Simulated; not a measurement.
# Cs2Ir6S4, a composed functional: a self-consistent calculation at fixed positions

Program: an electronic-structure code (development build), plane waves with its own PAW datasets. The cell is a known structure type with other elements put in, at an estimated volume. It was generated, and needn't be a real material.

## Input

Lengths are in Å, energies in eV and positions fractional. Keys for the starting density, mixing and convergence are left out.

```yaml
crystal:
  lattice:
    - [0.0, 4.048232, 0.0]
    - [7.608027, -2.024116, 0.0]
    - [3.250409, 0.0, -7.952994]
  atoms:
    - { symbol: Cs, position: [0.1354, 0.2708, 0.9574] }
    - { symbol: Cs, position: [0.8646, 0.7292, 0.0426] }
    - { symbol: Ir, position: [0.5942, 0.1884, 0.3623] }
    - { symbol: Ir, position: [0.4058, 0.8116, 0.6377] }
    - { symbol: Ir, position: [0.689, 0.378, 0.5705] }
    - { symbol: Ir, position: [0.311, 0.622, 0.4295] }
    - { symbol: Ir, position: [0.0609, 0.1218, 0.5968] }
    - { symbol: Ir, position: [0.9391, 0.8782, 0.4032] }
    - { symbol: S, position: [0.477, 0.954, 0.2485] }
    - { symbol: S, position: [0.523, 0.046, 0.7515] }
    - { symbol: S, position: [0.1921, 0.3842, 0.3247] }
    - { symbol: S, position: [0.8079, 0.6158, 0.6753] }
kpoints:
  mp_grid: { grid: [5, 3, 3], shift: [0.5, 0.5, 0.5] }
magnetization:
  spin_polarized: false
scf:
  occupations: { method: fermi_dirac }
  lower_state_search: "off"
hamiltonian:
  pseudopotentials: { kind: paw }
  xc: { exchange: { rpw86: 0.7, slater: 0.3 }, correlation: pbe }
total_charge: 1
basis:
  ecutwfc: 420
```

## Result

- Free energy: -86168.5667 eV per cell, -7180.7139 eV per atom (its zero depends on the PAW datasets)
- Energy extrapolated to zero smearing: -86168.4541 eV per cell
- Valence electrons: 143
- k-points at the start of the run: 23
- Spin: not polarised

Electrons near each atom are the smooth valence density's integral over a sphere (radii in Å: Cs 1.40, Ir 1.40, S 1.32). The spheres may overlap, only waves up to 11 Å⁻¹ are summed, and the values aren't ionic charges.

| Atom | Electrons |
|---|---|
| Cs 1 | 6.67 |
| Cs 2 | 6.67 |
| Ir 3 | 15.99 |
| Ir 4 | 15.99 |
| Ir 5 | 16.05 |
| Ir 6 | 16.05 |
| Ir 7 | 16.04 |
| Ir 8 | 16.04 |
| S 9 | 5.65 |
| S 10 | 5.65 |
| S 11 | 5.52 |
| S 12 | 5.52 |

Long-wave Fourier components of the smooth valence density, as its integral over the cell times exp(-iG·r), in electrons:

| h k l | d, Å | Re | Im |
|---|---|---|---|
| 0 0 1 | 7.953 | -64.3 | 0.00 |
| 0 1 0 | 7.043 | 11.8 | 0.00 |
| 0 1 1 | 6.672 | -3.56 | 0.00 |
| 0 1 -1 | 4.495 | -3.27 | 0.00 |
| 0 1 2 | 4.211 | -9.62 | 0.00 |
| 0 0 2 | 3.977 | 16.2 | 0.00 |
| 1 0 0 | 3.891 | -5.36 | 0.00 |
| 1 -1 0 | 3.891 | -5.36 | 0.00 |
| 0 2 1 | 3.795 | 0.98 | 0.00 |
| 1 0 1 | 3.649 | 7.57 | 0.00 |
| 1 -1 -1 | 3.649 | 7.57 | 0.00 |
| 0 2 0 | 3.521 | -16.0 | 0.00 |
| 1 0 -1 | 3.359 | 5.16 | 0.00 |
| 1 -1 1 | 3.359 | 5.16 | 0.00 |

This state isn't known to be the ground state.
